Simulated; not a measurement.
# Ni2SmP2, PBE: a self-consistent calculation at fixed positions

Program: an electronic-structure code (development build), plane waves with its own PAW datasets. The cell is disordered. It was generated, and needn't be a real material.

## Input

Lengths are in Å, energies in eV and positions fractional. Keys for the starting density, mixing and convergence are left out.

```yaml
crystal:
  lattice:
    - [4.787424, 0.488263, 0.150098]
    - [-0.869854, 4.810019, 0.030562]
    - [0.319813, 0.562381, 3.147624]
  atoms:
    - { symbol: Ni, position: [0.432127, 0.643037, 0.6601] }
    - { symbol: Ni, position: [0.821365, 0.402377, 0.644108] }
    - { symbol: Sm, position: [0.867228, 0.865778, 0.010805] }
    - { symbol: P, position: [0.123194, 0.346594, 0.09946] }
    - { symbol: P, position: [0.356877, 0.011144, 0.228217] }
kpoints:
  mp_grid: { grid: [4, 4, 6], shift: [0.0, 0.0, 0.5] }
magnetization:
  spin_polarized: false
scf:
  occupations: { method: fermi_dirac }
  lower_state_search: "off"
hamiltonian:
  pseudopotentials: { kind: paw }
  xc: pbe
basis:
  ecutwfc: 420
```

## Result

- Free energy: -21431.6470 eV per cell, -4286.3294 eV per atom (its zero depends on the PAW datasets)
- Energy extrapolated to zero smearing: -21431.3217 eV per cell
- Valence electrons: 62
- k-points at the start of the run: 48
- Spin: not polarised

Electrons near each atom are the smooth valence density's integral over a sphere (radii in Å: Ni 1.38, Sm 1.40, P 1.39). The spheres may overlap, only waves up to 11 Å⁻¹ are summed, and the values aren't ionic charges.

| Atom | Electrons |
|---|---|
| Ni 1 | 18.05 |
| Ni 2 | 18.05 |
| Sm 3 | 14.15 |
| P 4 | 5.31 |
| P 5 | 4.99 |

Long-wave Fourier components of the smooth valence density, as the integral over the cell of the density times exp(-iG·r), in electrons:

| h k l | d, Å | Re | Im |
|---|---|---|---|
| 0 1 0 | 4.799 | -13.5 | 9.45 |
| 1 0 0 | 4.737 | 0.83 | 11.8 |
| 1 -1 0 | 3.560 | -0.11 | 7.35 |
| 1 1 0 | 3.210 | 10.5 | -13.0 |
| 0 0 1 | 3.130 | -5.10 | 18.9 |
| 0 1 1 | 2.860 | 12.9 | -12.8 |
| 1 0 1 | 2.831 | 3.00 | -5.18 |
| 1 1 1 | 2.548 | 5.09 | 29.9 |
| 1 0 -1 | 2.436 | 12.8 | 5.57 |
| 0 1 -1 | 2.434 | 17.2 | 18.7 |
| 0 2 0 | 2.400 | 1.17 | 6.92 |
| 2 0 0 | 2.368 | -0.29 | 24.7 |
| 1 -1 -1 | 2.359 | 16.9 | 3.73 |
| 1 -1 1 | 2.342 | 5.96 | -7.75 |

This state isn't known to be the ground state. Spin polarisation was switched off, and a magnetic state may lie much lower.
